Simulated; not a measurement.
# Ba2YbReO6, PBE: a self-consistent calculation at fixed positions

Program: an electronic-structure code (development build), plane waves with its own PAW datasets. The cell is disordered. It was generated, and needn't be a real material.

## Input

Lengths are in Å, energies in eV and positions fractional. Keys for the starting density, mixing and convergence are left out.

```yaml
crystal:
  lattice:
    - [4.848087, -0.829089, -0.038904]
    - [-0.119244, 5.442725, 0.797317]
    - [-0.348318, -0.807641, 5.912715]
  atoms:
    - { symbol: Ba, position: [0.695712, 0.097095, 0.041869] }
    - { symbol: Ba, position: [0.085649, 0.548707, 0.735002] }
    - { symbol: Yb, position: [0.320813, 0.605669, 0.246643] }
    - { symbol: Re, position: [0.722801, 0.908875, 0.555457] }
    - { symbol: O, position: [0.287257, 0.121563, 0.744039] }
    - { symbol: O, position: [0.722727, 0.438833, 0.357301] }
    - { symbol: O, position: [0.134134, 0.021471, 0.264236] }
    - { symbol: O, position: [0.223997, 0.229634, 0.035894] }
    - { symbol: O, position: [0.990791, 0.230533, 0.407778] }
    - { symbol: O, position: [0.368951, 0.085768, 0.477022] }
kpoints:
  mp_grid: { grid: [4, 4, 3], shift: [0.5, 0.0, 0.5] }
magnetization:
  spin_polarized: false
scf:
  occupations: { method: fermi_dirac }
  lower_state_search: "off"
hamiltonian:
  pseudopotentials: { kind: paw }
  xc: pbe
basis:
  ecutwfc: 420
```

## Result

- Free energy: -39951.5058 eV per cell, -3995.1506 eV per atom (its zero depends on the PAW datasets)
- Energy extrapolated to zero smearing: -39951.3556 eV per cell
- Valence electrons: 95
- k-points at the start of the run: 24
- Spin: not polarised

Electrons near each atom are the smooth valence density's integral over a sphere (radii in Å: Ba 1.40, Yb 1.40, Re 1.40, O 0.95). The spheres may overlap, only waves up to 11 Å⁻¹ are summed, and the values aren't ionic charges.

| Atom | Electrons |
|---|---|
| Ba 1 | 7.54 |
| Ba 2 | 7.48 |
| Yb 3 | 22.11 |
| Re 4 | 13.38 |
| O 5 | 5.44 |
| O 6 | 5.46 |
| O 7 | 5.50 |
| O 8 | 5.57 |
| O 9 | 5.53 |
| O 10 | 5.48 |

Long-wave Fourier components of the smooth valence density, as the integral over the cell of the density times exp(-iG·r), in electrons:

| h k l | d, Å | Re | Im |
|---|---|---|---|
| 0 0 1 | 5.972 | -14.0 | -21.0 |
| 0 1 0 | 5.403 | 3.25 | -2.75 |
| 1 0 0 | 4.826 | -3.60 | -16.5 |
| 0 1 1 | 4.013 | -1.08 | 8.04 |
| 0 1 -1 | 4.001 | -9.98 | -18.3 |
| 1 -1 0 | 3.993 | 0.41 | 20.1 |
| 1 0 -1 | 3.831 | 12.5 | -15.1 |
| 1 0 1 | 3.680 | -12.7 | -3.37 |
| 1 -1 -1 | 3.377 | -13.9 | -1.82 |
| 1 1 0 | 3.302 | 0.77 | 3.85 |
| 1 -1 1 | 3.265 | 12.4 | -0.59 |
| 0 0 2 | 2.986 | -10.6 | -0.09 |
| 1 1 -1 | 2.923 | 7.33 | 29.2 |
| 1 1 1 | 2.858 | 1.05 | -21.3 |

This state isn't known to be the ground state.
